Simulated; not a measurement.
# NdH4, PBEsol: a self-consistent calculation at fixed positions

Program: an electronic-structure code (development build), plane waves with its own PAW datasets. The system is an isolated atom, molecule or cluster in a periodic box.

## Input

Lengths are in Å, energies in eV and positions fractional. Keys for the starting density, mixing and convergence are left out.

```yaml
crystal:
  lattice:
    - [14.612314, 0.0, 0.0]
    - [0.0, 14.612314, 0.0]
    - [0.0, 0.0, 14.612314]
  atoms:
    - { symbol: Nd, position: [0.5, 0.5, 0.5], spin: 3 }
    - { symbol: H, position: [0.59499649, 0.59499649, 0.59499649] }
    - { symbol: H, position: [0.59499649, 0.40500351, 0.40500351] }
    - { symbol: H, position: [0.40500351, 0.59499649, 0.40500351] }
    - { symbol: H, position: [0.40500351, 0.40500351, 0.59499649] }
kpoints:
  mp_grid: { grid: [1, 1, 1], shift: [0.0, 0.0, 0.0] }
magnetization:
  spin_polarized: true
scf:
  occupations: { method: gaussian, width: 0.1647 }
hamiltonian:
  pseudopotentials: { kind: paw }
  xc: pbesol
basis:
  ecutwfc: 420
```

## Result

- Free energy: -7292.5288 eV per cell, -1458.5058 eV per atom (its zero depends on the PAW datasets)
- Energy extrapolated to zero smearing: -7292.4629 eV per cell
- Valence electrons: 18
- k-points at the start of the run: 1 (the crystal's symmetry wasn't imposed)
- Spin: collinear
- Total spin moment of the cell: about 2.0 μB

Electrons near each atom are the smooth valence density's integral over a sphere (radii in Å: Nd 1.40, H 0.66). The spheres may overlap, only waves up to 11 Å⁻¹ are summed, and the values aren't ionic charges. The spin moments are the program's own, from other spheres that don't overlap.

| Atom | Electrons | Spin moment, μB |
|---|---|---|
| Nd 1 | 11.36 | 3.11 |
| H 2 | 0.54 | -0.23 |
| H 3 | 0.54 | -0.23 |
| H 4 | 0.54 | -0.23 |
| H 5 | 0.54 | -0.23 |

Long-wave Fourier components of the smooth valence density, as its integral over the cell times exp(-iG·r), in electrons:

| h k l | d, Å | Re | Im |
|---|---|---|---|
| 0 0 1 | 14.612 | -16.6 | 0.00 |
| 0 1 0 | 14.612 | -16.6 | 0.00 |
| 1 0 0 | 14.612 | -16.6 | 0.00 |
| 0 1 1 | 10.332 | 15.4 | 0.00 |
| 0 1 -1 | 10.332 | 15.4 | 0.00 |
| 1 0 1 | 10.332 | 15.4 | 0.00 |
| 1 0 -1 | 10.332 | 15.4 | 0.00 |
| 1 1 0 | 10.332 | 15.4 | 0.00 |
| 1 -1 0 | 10.332 | 15.4 | 0.00 |
| 1 1 1 | 8.436 | -14.4 | -0.83 |
| 1 1 -1 | 8.436 | -14.4 | 0.83 |
| 1 -1 1 | 8.436 | -14.4 | 0.83 |
| 1 -1 -1 | 8.436 | -14.4 | -0.83 |
| 0 0 2 | 7.306 | 13.1 | 0.00 |

This state isn't known to be the ground state.
